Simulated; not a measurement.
# Y2Cl6, r2SCAN: a self-consistent calculation at fixed positions

Program: an electronic-structure code (development build), plane waves with its own PAW datasets. The cell is a known structure type with other elements put in, then strained and with its atoms displaced. It was generated, and needn't be a real material.

## Input

Lengths are in Å, energies in eV and positions fractional. Keys for the starting density, mixing and convergence are left out.

```yaml
crystal:
  lattice:
    - [3.251812, 5.503566, 0.140678]
    - [-3.178276, 5.46111, -0.025391]
    - [-3.043128, 1.870207, 5.879493]
  atoms:
    - { symbol: "Y", position: [0.340192, 0.290847, 0.007635] }
    - { symbol: "Y", position: [0.701402, 0.655052, 0.972255] }
    - { symbol: Cl, position: [0.076409, 0.127277, 0.248028] }
    - { symbol: Cl, position: [0.724615, 0.845426, 0.244224] }
    - { symbol: Cl, position: [0.433714, 0.487694, 0.241257] }
    - { symbol: Cl, position: [0.93994, 0.840295, 0.745568] }
    - { symbol: Cl, position: [0.271273, 0.122981, 0.755684] }
    - { symbol: Cl, position: [0.598273, 0.512939, 0.709994] }
kpoints:
  mp_grid: { grid: [4, 4, 3], shift: [0.5, 0.5, 0.5] }
magnetization:
  spin_polarized: false
scf:
  occupations: { method: fermi_dirac }
  lower_state_search: "off"
hamiltonian:
  pseudopotentials: { kind: paw }
  xc: r2scan
basis:
  ecutwfc: 500
```

## Result

- Free energy: -14240.5184 eV per cell, -1780.0648 eV per atom (its zero depends on the PAW datasets)
- Energy extrapolated to zero smearing: -14240.5184 eV per cell
- Valence electrons: 64
- k-points at the start of the run: 24
- Spin: not polarised

Electrons near each atom are the smooth valence density's integral over a sphere (radii in Å: Y 1.40, Cl 1.28). The spheres may overlap, only waves up to 11 Å⁻¹ are summed, and the values aren't ionic charges.

| Atom | Electrons |
|---|---|
| Y 1 | 8.87 |
| Y 2 | 8.88 |
| Cl 3 | 6.27 |
| Cl 4 | 6.31 |
| Cl 5 | 6.27 |
| Cl 6 | 6.29 |
| Cl 7 | 6.29 |
| Cl 8 | 6.25 |

Long-wave Fourier components of the smooth valence density, as its integral over the cell times exp(-iG·r), in electrons:

| h k l | d, Å | Re | Im |
|---|---|---|---|
| 0 0 1 | 5.936 | 16.1 | 0.89 |
| 1 0 0 | 5.405 | -8.07 | 1.34 |
| 0 1 1 | 5.215 | -7.73 | -2.04 |
| 1 1 0 | 5.208 | -7.91 | -2.32 |
| 0 1 0 | 4.761 | -3.39 | 0.32 |
| 1 1 1 | 4.712 | -8.41 | -0.81 |
| 1 0 -1 | 4.609 | -4.87 | -1.06 |
| 1 0 1 | 3.577 | -5.11 | 0.51 |
| 1 1 -1 | 3.421 | -10.3 | 1.28 |
| 0 1 2 | 3.406 | -8.73 | -0.83 |
| 1 -1 -1 | 3.212 | -2.48 | -1.92 |
| 2 1 0 | 3.193 | 2.89 | -0.62 |
| 1 2 1 | 3.159 | -2.15 | 1.18 |
| 0 1 -1 | 3.040 | -1.51 | -0.54 |

This state isn't known to be the ground state.
